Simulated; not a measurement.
# W8P8, r2SCAN: a self-consistent calculation at fixed positions

Program: an electronic-structure code (development build), plane waves with its own PAW datasets. The cell is a slab in vacuum. It was generated, and needn't be a real material.

## Input

Lengths are in Å, energies in eV and positions fractional. Keys for the starting density, mixing and convergence are left out.

```yaml
crystal:
  lattice:
    - [3.244411, 0.0, 0.0]
    - [-0.034718, -5.725181, 0.0]
    - [0.0, 0.0, 28.48199656]
  atoms:
    - { symbol: W, position: [0.25944, 0.988798, 0.48385106] }
    - { symbol: W, position: [0.250505, 0.979595, 0.70156587] }
    - { symbol: W, position: [0.744041, 0.997203, 0.40630243] }
    - { symbol: W, position: [0.759071, 0.993044, 0.62743194] }
    - { symbol: W, position: [0.746761, 0.496668, 0.3715952] }
    - { symbol: W, position: [0.756052, 0.485484, 0.59397328] }
    - { symbol: W, position: [0.243634, 0.500913, 0.29843414] }
    - { symbol: W, position: [0.226728, 0.4993, 0.51596016] }
    - { symbol: P, position: [0.244495, 0.201569, 0.36246356] }
    - { symbol: P, position: [0.230029, 0.192802, 0.5807728] }
    - { symbol: P, position: [0.750342, 0.810035, 0.30859308] }
    - { symbol: P, position: [0.757124, 0.789194, 0.52828436] }
    - { symbol: P, position: [0.737051, 0.292379, 0.47129243] }
    - { symbol: P, position: [0.756154, 0.285221, 0.69176604] }
    - { symbol: P, position: [0.238523, 0.694869, 0.41850457] }
    - { symbol: P, position: [0.236073, 0.688083, 0.63741176] }
kpoints:
  mp_grid: { grid: [6, 3, 1], shift: [0.0, 0.5, 0.0] }
magnetization:
  spin_polarized: false
scf:
  occupations: { method: gaussian, width: 0.0199 }
  lower_state_search: "off"
hamiltonian:
  pseudopotentials: { kind: paw }
  xc: r2scan
efield:
  axis: 3
  dipole_correction: true
basis:
  ecutwfc: 500
```

## Result

- Free energy: -89247.4800 eV per cell, -5577.9675 eV per atom (its zero depends on the PAW datasets)
- Energy extrapolated to zero smearing: -89247.4799 eV per cell
- Valence electrons: 152
- k-points at the start of the run: 10
- Spin: not polarised

Electrons near each atom are the smooth valence density's integral over a sphere (radii in Å: W 1.40, P 1.39). The spheres may overlap, only waves up to 11 Å⁻¹ are summed, and the values aren't ionic charges.

| Atom | Electrons |
|---|---|
| W 1 | 12.96 |
| W 2 | 12.55 |
| W 3 | 12.93 |
| W 4 | 12.94 |
| W 5 | 12.98 |
| W 6 | 12.98 |
| W 7 | 12.54 |
| W 8 | 12.98 |
| P 9 | 5.39 |
| P 10 | 5.35 |
| P 11 | 4.68 |
| P 12 | 5.42 |
| P 13 | 5.30 |
| P 14 | 4.74 |
| P 15 | 5.29 |
| P 16 | 5.36 |

Long-wave Fourier components of the smooth valence density, as its integral over the cell times exp(-iG·r), in electrons:

| h k l | d, Å | Re | Im |
|---|---|---|---|
| 0 0 1 | 28.482 | -107 | -0.09 |
| 0 0 2 | 14.241 | 19.0 | 0.06 |
| 0 0 3 | 9.494 | 28.0 | 0.07 |
| 0 0 4 | 7.120 | -15.5 | -0.20 |
| 0 1 0 | 5.725 | 0.15 | 1.46 |
| 0 0 5 | 5.696 | -8.87 | 0.15 |
| 0 1 1 | 5.613 | 2.45 | 20.0 |
| 0 1 -1 | 5.613 | -2.49 | -21.2 |
| 0 1 2 | 5.312 | -1.19 | -9.57 |
| 0 1 -2 | 5.312 | 0.88 | 8.30 |
| 0 1 3 | 4.903 | -1.64 | -22.9 |
| 0 1 -3 | 4.903 | 1.73 | 23.4 |
| 0 0 6 | 4.747 | 9.45 | 0.12 |
| 0 1 4 | 4.462 | 0.82 | 39.3 |

This state isn't known to be the ground state.
